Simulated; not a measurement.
# Si2, r2SCAN0: a self-consistent calculation at fixed positions

Program: an electronic-structure code (development build), plane waves with its own PAW datasets. The system is an isolated atom, molecule or cluster in a periodic box.

## Input

Lengths are in Å, energies in eV and positions fractional. Keys for the starting density, mixing and convergence are left out.

```yaml
crystal:
  lattice:
    - [12.715544, 0.0, 0.0]
    - [0.0, 12.715544, 0.0]
    - [0.0, 0.0, 12.715544]
  atoms:
    - { symbol: Si, position: [0.5, 0.5, 0.429973505], spin: 1.0 }
    - { symbol: Si, position: [0.5, 0.5, 0.570026495], spin: 1.0 }
kpoints:
  mp_grid: { grid: [1, 1, 1], shift: [0, 0, 0] }
magnetization:
  spin_polarized: true
scf:
  occupations: { method: fermi_dirac }
hamiltonian:
  pseudopotentials: { kind: paw }
  xc: r2scan0
basis:
  ecutwfc: 500
```

## Result

- Free energy: -1269.9147 eV per cell, -634.9573 eV per atom (its zero depends on the PAW datasets)
- Energy extrapolated to zero smearing: -1269.9147 eV per cell
- Valence electrons: 8
- k-points at the start of the run: 1
- Spin: collinear, with every site's spin moment under 0.01 μB

Electrons near each atom are the smooth valence density's integral over a sphere (radii in Å: Si 1.40). The spheres may overlap, only waves up to 11 Å⁻¹ are summed, and the values aren't ionic charges.

| Atom | Electrons |
|---|---|
| Si 1 | 3.40 |
| Si 2 | 3.40 |

Long-wave Fourier components of the smooth valence density, as its integral over the cell times exp(-iG·r), in electrons:

| h k l | d, Å | Re | Im |
|---|---|---|---|
| 0 0 1 | 12.716 | -6.80 | 0.00 |
| 0 1 0 | 12.716 | -7.41 | 0.00 |
| 1 0 0 | 12.716 | -7.40 | 0.00 |
| 0 1 1 | 8.991 | 6.30 | 0.00 |
| 0 1 -1 | 8.991 | 6.30 | 0.00 |
| 1 0 1 | 8.991 | 6.30 | 0.00 |
| 1 0 -1 | 8.991 | 6.30 | 0.00 |
| 1 1 0 | 8.991 | 6.91 | 0.00 |
| 1 -1 0 | 8.991 | 6.81 | 0.00 |
| 1 1 1 | 7.341 | -5.88 | 0.00 |
| 1 1 -1 | 7.341 | -5.88 | 0.00 |
| 1 -1 1 | 7.341 | -5.79 | 0.00 |
| 1 -1 -1 | 7.341 | -5.79 | 0.00 |
| 0 0 2 | 6.358 | 4.07 | 0.00 |

This state isn't known to be the ground state.
